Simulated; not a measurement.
# Pd4Se7, a composed functional: a self-consistent calculation at fixed positions

Program: an electronic-structure code (development build), plane waves with its own PAW datasets. The cell is a crystal's, with a point defect. It was generated, and needn't be a real material.

## Input

Lengths are in Å, energies in eV and positions fractional. Keys for the starting density, mixing and convergence are left out.

```yaml
crystal:
  lattice:
    - [5.696655, -0.01974, -0.187103]
    - [-0.02016, 5.743977, 0.056858]
    - [-0.250567, 0.074558, 7.39967]
  atoms:
    - { symbol: Pd, position: [0.000715, 0.008753, 0.989307] }
    - { symbol: Pd, position: [0.489679, 0.011811, 0.503923] }
    - { symbol: Pd, position: [0.506927, 0.484931, 0.009279] }
    - { symbol: Pd, position: [0.000974, 0.492052, 0.4993] }
    - { symbol: Se, position: [0.388961, 0.870094, 0.90864] }
    - { symbol: Se, position: [0.597795, 0.390281, 0.588278] }
    - { symbol: Se, position: [0.873401, 0.614797, 0.093589] }
    - { symbol: Se, position: [0.888105, 0.890286, 0.58436] }
    - { symbol: Se, position: [0.624433, 0.108653, 0.111704] }
    - { symbol: Se, position: [0.384558, 0.620351, 0.412046] }
    - { symbol: Se, position: [0.116898, 0.395295, 0.908925] }
kpoints:
  mp_grid: { grid: [3, 3, 3], shift: [0.5, 0.0, 0.5] }
magnetization:
  spin_polarized: false
scf:
  occupations: { method: fermi_dirac }
  lower_state_search: "off"
hamiltonian:
  pseudopotentials: { kind: paw }
  xc: { exchange: r2scan, correlation: pbesol }
basis:
  ecutwfc: 500
```

## Result

- Free energy: -66365.0102 eV per cell, -6033.1827 eV per atom (its zero depends on the PAW datasets)
- Energy extrapolated to zero smearing: -66364.9541 eV per cell
- Valence electrons: 184
- k-points at the start of the run: 14
- Spin: not polarised

Electrons near each atom are the smooth valence density's integral over a sphere (radii in Å: Pd 1.40, Se 1.40). The spheres may overlap, only waves up to 11 Å⁻¹ are summed, and the values aren't ionic charges.

| Atom | Electrons |
|---|---|
| Pd 1 | 17.43 |
| Pd 2 | 17.36 |
| Pd 3 | 17.69 |
| Pd 4 | 17.25 |
| Se 5 | 15.11 |
| Se 6 | 15.38 |
| Se 7 | 15.24 |
| Se 8 | 14.96 |
| Se 9 | 15.17 |
| Se 10 | 15.36 |
| Se 11 | 15.22 |

Long-wave Fourier components of the smooth valence density, as the integral over the cell of the density times exp(-iG·r), in electrons:

| h k l | d, Å | Re | Im |
|---|---|---|---|
| 0 0 1 | 7.386 | 10.4 | 6.33 |
| 0 1 0 | 5.743 | -11.3 | 7.54 |
| 1 0 0 | 5.687 | -11.6 | 8.98 |
| 1 0 -1 | 4.658 | 1.41 | -11.3 |
| 0 1 1 | 4.578 | 9.97 | -0.84 |
| 0 1 -1 | 4.491 | 2.94 | -11.3 |
| 1 0 1 | 4.368 | 16.5 | 2.24 |
| 1 -1 0 | 4.053 | -10.9 | 0.77 |
| 1 1 0 | 4.029 | 0.22 | 12.5 |
| 0 0 2 | 3.693 | 86.5 | -12.0 |
| 1 -1 -1 | 3.649 | 18.0 | -6.05 |
| 1 1 -1 | 3.588 | 2.03 | -12.8 |
| 1 1 1 | 3.488 | 15.1 | -9.72 |
| 1 -1 1 | 3.465 | 15.7 | 8.84 |

This state isn't known to be the ground state.
